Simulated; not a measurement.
# RuNb, PBE: a self-consistent calculation at fixed positions

Program: an electronic-structure code (development build), plane waves with its own PAW datasets. The cell is disordered. It was generated, and needn't be a real material.

## Input

Lengths are in Å, energies in eV and positions fractional. Keys for the starting density, mixing and convergence are left out.

```yaml
crystal:
  lattice:
    - [3.429039, -0.455016, -0.794859]
    - [0.2161, 3.718068, -0.00408]
    - [-0.328775, 0.080902, 2.866544]
  atoms:
    - { symbol: Ru, position: [0.454354, 0.565822, 0.679915] }
    - { symbol: Nb, position: [0.834968, 0.086614, 0.332019] }
kpoints:
  mp_grid: { grid: [5, 5, 7], shift: [0.5, 0.0, 0.0] }
magnetization:
  spin_polarized: false
scf:
  occupations: { method: fermi_dirac, width: 0.0183 }
  lower_state_search: "off"
hamiltonian:
  pseudopotentials: { kind: paw }
  xc: pbe
basis:
  ecutwfc: 420
```

## Result

- Free energy: -10430.3282 eV per cell, -5215.1641 eV per atom (its zero depends on the PAW datasets)
- Energy extrapolated to zero smearing: -10430.3275 eV per cell
- Valence electrons: 29
- k-points at the start of the run: 88
- Spin: not polarised

Electrons near each atom are the smooth valence density's integral over a sphere (radii in Å: Ru 1.40, Nb 1.40). The spheres may overlap, only waves up to 11 Å⁻¹ are summed, and the values aren't ionic charges.

| Atom | Electrons |
|---|---|
| Ru 1 | 15.26 |
| Nb 2 | 11.41 |

Long-wave Fourier components of the smooth valence density, as its integral over the cell times exp(-iG·r), in electrons:

| h k l | d, Å | Re | Im |
|---|---|---|---|
| 0 1 0 | 3.715 | -3.38 | 0.28 |
| 1 0 0 | 3.335 | -6.35 | 3.56 |
| 0 0 1 | 2.719 | -6.68 | 2.73 |
| 1 0 -1 | 2.572 | -4.27 | 8.23 |
| 1 -1 0 | 2.571 | 6.18 | 10.9 |
| 1 1 0 | 2.401 | 11.9 | 1.45 |
| 0 1 -1 | 2.198 | 5.14 | 8.75 |
| 0 1 1 | 2.190 | -3.60 | -8.73 |
| 1 -1 -1 | 2.165 | -2.04 | -8.46 |
| 1 1 -1 | 2.067 | -6.54 | -3.01 |
| 0 2 0 | 1.857 | 4.87 | -6.49 |
| 1 0 1 | 1.828 | 4.77 | -6.35 |
| 2 0 -1 | 1.698 | -0.82 | -6.40 |
| 1 -2 0 | 1.672 | -3.07 | -1.46 |

This state isn't known to be the ground state.
